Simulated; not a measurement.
# Er2K2S4, PBE: a self-consistent calculation at fixed positions

Program: an electronic-structure code (development build), plane waves with its own PAW datasets. The cell is a known structure type with other elements put in, at an estimated volume. It was generated, and needn't be a real material.

## Input

Lengths are in Å, energies in eV and positions fractional. Keys for the starting density, mixing and convergence are left out.

```yaml
crystal:
  lattice:
    - [1.98854679, 3.44426992, 0.0]
    - [5.96564038, -3.44426992, 0.0]
    - [-1.98854679, 1.14808997, 7.34219389]
  atoms:
    - { symbol: Er, position: [0.0, 0.5, 0.5], spin: 3.0 }
    - { symbol: Er, position: [0.5, 0.0, 0.5], spin: -3.0 }
    - { symbol: K, position: [0.0, 0.0, 0.0] }
    - { symbol: K, position: [0.5, 0.5, 0.0] }
    - { symbol: S, position: [0.0, 0.23369, 0.70107] }
    - { symbol: S, position: [0.5, 0.73369, 0.70107] }
    - { symbol: S, position: [0.0, 0.76631, 0.29893] }
    - { symbol: S, position: [0.5, 0.26631, 0.29893] }
kpoints:
  mp_grid: { grid: [5, 3, 3], shift: [0.5, 0.5, 0.5] }
magnetization:
  spin_polarized: true
scf:
  occupations: { method: fermi_dirac }
hamiltonian:
  pseudopotentials: { kind: paw }
  xc: pbe
total_charge: 2
basis:
  ecutwfc: 420
```

## Result

- Free energy: -30885.0089 eV per cell, -3860.6261 eV per atom (its zero depends on the PAW datasets)
- Energy extrapolated to zero smearing: -30884.8697 eV per cell
- Valence electrons: 84
- k-points at the start of the run: 23 (the crystal's symmetry wasn't imposed)
- Spin: collinear
- Total spin moment of the cell: about 0.0 μB

Electrons near each atom are the smooth valence density's integral over a sphere (radii in Å: Er 1.40, K 1.40, S 1.32). The spheres may overlap, only waves up to 11 Å⁻¹ are summed, and the values aren't ionic charges. The spin moments are the program's own, from other spheres that don't overlap.

| Atom | Electrons | Spin moment, μB |
|---|---|---|
| Er 1 | 19.74 | 2.85 |
| Er 2 | 19.74 | -2.85 |
| K 3 | 7.82 | 0.00 |
| K 4 | 7.82 | 0.00 |
| S 5 | 5.20 | -0.03 |
| S 6 | 5.20 | 0.03 |
| S 7 | 5.20 | -0.03 |
| S 8 | 5.20 | 0.03 |

Long-wave Fourier components of the smooth valence density, as its integral over the cell times exp(-iG·r), in electrons:

| h k l | d, Å | Re | Im |
|---|---|---|---|
| 0 0 1 | 7.342 | -30.6 | 0.00 |
| 0 0 2 | 3.671 | 32.7 | 0.00 |
| 1 -1 0 | 3.403 | -18.3 | 0.00 |
| 0 2 -1 | 3.403 | -18.3 | 0.00 |
| 1 1 0 | 3.403 | -18.3 | 0.00 |
| 1 -1 1 | 3.287 | 29.4 | 0.00 |
| 0 2 0 | 3.287 | 29.4 | 0.00 |
| 1 1 -1 | 3.287 | 29.4 | 0.00 |
| 1 -1 -1 | 2.920 | 47.3 | 0.00 |
| 0 2 -2 | 2.920 | 47.2 | 0.00 |
| 1 1 1 | 2.920 | 47.3 | 0.00 |
| 1 -1 2 | 2.713 | -13.4 | 0.00 |
| 0 2 1 | 2.713 | -13.3 | 0.00 |
| 1 1 -2 | 2.713 | -13.4 | 0.00 |

This state isn't known to be the ground state. An open f shell has many self-consistent states, and a run often ends in a higher one.
